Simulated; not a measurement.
# K2BCl6, r2SCAN: a self-consistent calculation at fixed positions

Program: an electronic-structure code (development build), plane waves with its own PAW datasets. The cell is a known structure type with other elements put in, at an estimated volume. It was generated, and needn't be a real material.

## Input

Lengths are in Å, energies in eV and positions fractional. Keys for the starting density, mixing and convergence are left out.

```yaml
crystal:
  lattice:
    - [0.0, 4.864455, 4.864455]
    - [4.864455, 0.0, 4.864455]
    - [4.864455, 4.864455, 0.0]
  atoms:
    - { symbol: K, position: [0.25, 0.25, 0.25] }
    - { symbol: K, position: [0.75, 0.75, 0.75] }
    - { symbol: B, position: [0.0, 0.0, 0.0] }
    - { symbol: Cl, position: [0.757, 0.243, 0.243] }
    - { symbol: Cl, position: [0.243, 0.757, 0.243] }
    - { symbol: Cl, position: [0.243, 0.757, 0.757] }
    - { symbol: Cl, position: [0.757, 0.243, 0.757] }
    - { symbol: Cl, position: [0.243, 0.243, 0.757] }
    - { symbol: Cl, position: [0.757, 0.757, 0.243] }
kpoints:
  mp_grid: { grid: [3, 3, 3], shift: [0.0, 0.0, 0.0] }
magnetization:
  spin_polarized: false
scf:
  occupations: { method: fermi_dirac }
  lower_state_search: "off"
hamiltonian:
  pseudopotentials: { kind: paw }
  xc: r2scan
basis:
  ecutwfc: 500
```

## Result

- Free energy: -9751.4476 eV per cell, -1083.4942 eV per atom (its zero depends on the PAW datasets)
- Energy extrapolated to zero smearing: -9751.3384 eV per cell
- Valence electrons: 63
- k-points at the start of the run: 4
- Spin: not polarised

Electrons near each atom are the smooth valence density's integral over a sphere (radii in Å: K 1.40, B 1.15, Cl 1.28). The spheres may overlap, only waves up to 11 Å⁻¹ are summed, and the values aren't ionic charges.

| Atom | Electrons |
|---|---|
| K 1 | 7.79 |
| K 2 | 7.79 |
| B 3 | 1.93 |
| Cl 4 | 6.10 |
| Cl 5 | 6.10 |
| Cl 6 | 6.10 |
| Cl 7 | 6.10 |
| Cl 8 | 6.10 |
| Cl 9 | 6.10 |

Long-wave Fourier components of the smooth valence density, as its integral over the cell times exp(-iG·r), in electrons:

| h k l | d, Å | Re | Im |
|---|---|---|---|
| 0 0 1 | 5.617 | 3.67 | 0.00 |
| 0 1 0 | 5.617 | 3.67 | 0.00 |
| 1 0 0 | 5.617 | 3.67 | 0.00 |
| 1 1 1 | 5.617 | 3.67 | 0.00 |
| 0 1 1 | 4.864 | -0.96 | 0.00 |
| 1 0 1 | 4.864 | -0.96 | 0.00 |
| 1 1 0 | 4.864 | -0.96 | 0.00 |
| 0 1 -1 | 3.440 | 4.24 | 0.00 |
| 1 0 -1 | 3.440 | 4.24 | 0.00 |
| 1 1 2 | 3.440 | 4.24 | 0.00 |
| 1 2 1 | 3.440 | 4.24 | 0.00 |
| 1 -1 0 | 3.440 | 4.24 | 0.00 |
| 2 1 1 | 3.440 | 4.24 | 0.00 |
| 0 1 2 | 2.933 | 0.69 | 0.00 |

This state isn't known to be the ground state.
